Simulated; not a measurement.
# Br6Dy2, a composed functional: a self-consistent calculation at fixed positions

Program: an electronic-structure code (development build), plane waves with its own PAW datasets. The cell is a known structure type with other elements put in, at an estimated volume. It was generated, and needn't be a real material.

## Input

Lengths are in Å, energies in eV and positions fractional. Keys for the starting density, mixing and convergence are left out.

```yaml
crystal:
  lattice:
    - [3.901481, 6.757561, 0.0]
    - [-3.901481, 6.757561, 0.0]
    - [0.0, 0.0, 4.348502]
  atoms:
    - { symbol: Br, position: [0.2971, 0.0858, 0.25] }
    - { symbol: Br, position: [0.9142, 0.3829, 0.75] }
    - { symbol: Br, position: [0.6171, 0.2971, 0.25] }
    - { symbol: Br, position: [0.7029, 0.9142, 0.75] }
    - { symbol: Br, position: [0.0858, 0.6171, 0.25] }
    - { symbol: Br, position: [0.3829, 0.7029, 0.75] }
    - { symbol: Dy, position: [0.6667, 0.6666, 0.25] }
    - { symbol: Dy, position: [0.3334, 0.3333, 0.75] }
kpoints:
  mp_grid: { grid: [3, 3, 4], shift: [0.0, 0.0, 0.0] }
magnetization:
  spin_polarized: false
scf:
  occupations: { method: fermi_dirac }
  lower_state_search: "off"
hamiltonian:
  pseudopotentials: { kind: paw }
  xc: { exchange: { b88: 0.11, rpbe: 0.89 }, correlation: pbesol }
basis:
  ecutwfc: 420
```

## Result

- Free energy: -38049.2943 eV per cell, -4756.1618 eV per atom (its zero depends on the PAW datasets)
- Energy extrapolated to zero smearing: -38048.4973 eV per cell
- Valence electrons: 82
- k-points at the start of the run: 15
- Spin: not polarised

Electrons near each atom are the smooth valence density's integral over a sphere (radii in Å: Br 1.40, Dy 1.40). The spheres may overlap, only waves up to 11 Å⁻¹ are summed, and the values aren't ionic charges.

| Atom | Electrons |
|---|---|
| Br 1 | 6.10 |
| Br 2 | 6.10 |
| Br 3 | 6.10 |
| Br 4 | 6.10 |
| Br 5 | 6.10 |
| Br 6 | 6.10 |
| Dy 7 | 17.69 |
| Dy 8 | 17.69 |

Long-wave Fourier components of the smooth valence density, as the integral over the cell of the density times exp(-iG·r), in electrons:

| h k l | d, Å | Re | Im |
|---|---|---|---|
| 0 1 0 | 6.758 | -19.7 | -0.01 |
| 1 0 0 | 6.758 | -19.7 | 0.01 |
| 1 1 0 | 6.758 | -19.7 | 0.00 |
| 1 -1 0 | 3.901 | 19.7 | -0.02 |
| 1 2 0 | 3.901 | 19.7 | 0.01 |
| 2 1 0 | 3.901 | 19.7 | -0.01 |
| 0 1 1 | 3.657 | 18.3 | 0.01 |
| 0 1 -1 | 3.657 | -18.3 | -0.01 |
| 1 0 1 | 3.657 | 18.3 | -0.01 |
| 1 0 -1 | 3.657 | -18.3 | 0.01 |
| 1 1 1 | 3.657 | -18.3 | 0.00 |
| 1 1 -1 | 3.657 | 18.3 | 0.00 |
| 0 2 0 | 3.379 | -15.2 | -0.01 |
| 2 0 0 | 3.379 | -15.2 | 0.01 |

This state isn't known to be the ground state. Spin polarisation was switched off, and a magnetic state may lie much lower.
